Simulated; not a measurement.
# ZrK2B2O6, a composed functional: a self-consistent calculation at fixed positions

Program: an electronic-structure code (development build), plane waves with its own PAW datasets. The cell is disordered. It was generated, and needn't be a real material.

## Input

Lengths are in Å, energies in eV and positions fractional. Keys for the starting density, mixing and convergence are left out.

```yaml
crystal:
  lattice:
    - [5.497736, 0.127973, -0.669641]
    - [0.274348, 5.459505, -0.198968]
    - [-1.068618, -0.144273, 5.465316]
  atoms:
    - { symbol: Zr, position: [0.302102, 0.9988, 0.747078] }
    - { symbol: K, position: [0.910443, 0.59939, 0.812426] }
    - { symbol: K, position: [0.720508, 0.271686, 0.232516] }
    - { symbol: B, position: [0.21438, 0.407619, 0.528793] }
    - { symbol: B, position: [0.439736, 0.65852, 0.459327] }
    - { symbol: O, position: [0.058581, 0.921276, 0.193427] }
    - { symbol: O, position: [0.331085, 0.116374, 0.34196] }
    - { symbol: O, position: [0.435986, 0.738528, 0.125361] }
    - { symbol: O, position: [0.82105, 0.076538, 0.765752] }
    - { symbol: O, position: [0.438553, 0.563607, 0.809514] }
    - { symbol: O, position: [0.256416, 0.434281, 0.214074] }
kpoints:
  mp_grid: { grid: [4, 4, 4], shift: [0.0, 0.0, 0.0] }
magnetization:
  spin_polarized: false
scf:
  occupations: { method: tetrahedron }
  lower_state_search: "off"
hamiltonian:
  pseudopotentials: { kind: paw }
  xc:
    exchange: { pbe: { weight: 1.0, kappa: 1.116, mu: 0.2106 } }
    correlation: pbe
basis:
  ecutwfc: 420
```

## Result

- Free energy: -10958.9969 eV per cell, -996.2724 eV per atom (its zero depends on the PAW datasets)
- Valence electrons: 72
- k-points at the start of the run: 36
- Spin: not polarised

Electrons near each atom are the smooth valence density's integral over a sphere (radii in Å: Zr 1.40, K 1.40, B 1.15, O 0.95). The spheres may overlap, only waves up to 11 Å⁻¹ are summed, and the values aren't ionic charges.

| Atom | Electrons |
|---|---|
| Zr 1 | 9.60 |
| K 2 | 7.95 |
| K 3 | 7.91 |
| B 4 | 2.51 |
| B 5 | 2.35 |
| O 6 | 5.30 |
| O 7 | 5.35 |
| O 8 | 5.40 |
| O 9 | 5.39 |
| O 10 | 5.46 |
| O 11 | 5.45 |

Long-wave Fourier components of the smooth valence density, as the integral over the cell of the density times exp(-iG·r), in electrons:

| h k l | d, Å | Re | Im |
|---|---|---|---|
| 0 1 0 | 5.447 | 2.64 | -0.41 |
| 0 0 1 | 5.290 | 5.55 | 0.13 |
| 1 0 0 | 5.259 | -4.98 | -11.8 |
| 1 0 -1 | 4.476 | 5.47 | 0.50 |
| 1 1 0 | 3.898 | 7.65 | -4.06 |
| 0 1 -1 | 3.893 | 4.24 | 5.37 |
| 0 1 1 | 3.704 | -9.95 | 7.52 |
| 1 -1 0 | 3.678 | -1.31 | -1.54 |
| 1 1 -1 | 3.625 | 2.14 | 5.58 |
| 1 -1 -1 | 3.312 | -2.29 | 2.65 |
| 1 0 1 | 3.264 | -3.51 | 5.43 |
| 1 1 1 | 2.806 | 8.41 | -4.83 |
| 1 -1 1 | 2.793 | 0.06 | 2.02 |
| 0 2 0 | 2.724 | 8.64 | -7.34 |

This state isn't known to be the ground state.
